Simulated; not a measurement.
# Bi4Th2, r2SCAN: a self-consistent calculation at fixed positions

Program: an electronic-structure code (development build), plane waves with its own PAW datasets. The cell is strained, with displaced atoms. It was generated, and needn't be a real material.

## Input

Lengths are in Å, energies in eV and positions fractional. Keys for the starting density, mixing and convergence are left out.

```yaml
crystal:
  lattice:
    - [4.440391, -0.038649, 0.045907]
    - [-0.038649, 4.431218, -0.038652]
    - [0.095024, -0.080006, 9.278293]
  atoms:
    - { symbol: Bi, position: [0.000141, 0.980467, 0.990861] }
    - { symbol: Bi, position: [0.515407, 0.511569, 0.008815] }
    - { symbol: Bi, position: [0.514069, 0.997384, 0.631576] }
    - { symbol: Bi, position: [0.007242, 0.529216, 0.381137] }
    - { symbol: Th, position: [0.515282, 0.01275, 0.276186] }
    - { symbol: Th, position: [0.983832, 0.480556, 0.722173] }
kpoints:
  mp_grid: { grid: [4, 4, 2], shift: [0.0, 0.5, 0.0] }
magnetization:
  spin_polarized: false
scf:
  occupations: { method: fermi_dirac, width: 0.0266 }
  lower_state_search: "off"
hamiltonian:
  pseudopotentials: { kind: paw }
  xc: r2scan
basis:
  ecutwfc: 500
```

## Result

- Free energy: -76136.9274 eV per cell, -12689.4879 eV per atom (its zero depends on the PAW datasets)
- Energy extrapolated to zero smearing: -76136.9248 eV per cell
- Valence electrons: 84
- k-points at the start of the run: 16
- Spin: not polarised

Electrons near each atom are the smooth valence density's integral over a sphere (radii in Å: Bi 1.40, Th 1.40). The spheres may overlap, only waves up to 11 Å⁻¹ are summed, and the values aren't ionic charges.

| Atom | Electrons |
|---|---|
| Bi 1 | 13.00 |
| Bi 2 | 13.00 |
| Bi 3 | 13.10 |
| Bi 4 | 13.09 |
| Th 5 | 8.49 |
| Th 6 | 8.52 |

Long-wave Fourier components of the smooth valence density, as the integral over the cell of the density times exp(-iG·r), in electrons:

| h k l | d, Å | Re | Im |
|---|---|---|---|
| 0 0 1 | 9.276 | 4.50 | 0.80 |
| 0 0 2 | 4.638 | 8.68 | -0.10 |
| 1 0 0 | 4.439 | 0.09 | 2.87 |
| 0 1 0 | 4.430 | 0.14 | 2.94 |
| 1 0 1 | 4.036 | -1.60 | -1.06 |
| 0 1 -1 | 4.024 | -0.92 | -3.11 |
| 1 0 -1 | 3.973 | 0.35 | 2.17 |
| 0 1 1 | 3.971 | 1.84 | 4.56 |
| 1 0 2 | 3.240 | 2.69 | 16.1 |
| 0 1 -2 | 3.231 | 0.12 | 14.8 |
| 0 1 2 | 3.177 | -2.95 | -9.57 |
| 1 0 -2 | 3.175 | 0.16 | -16.0 |
| 1 -1 0 | 3.163 | -8.28 | -1.37 |
| 1 1 0 | 3.109 | -7.76 | 1.88 |

This state isn't known to be the ground state.
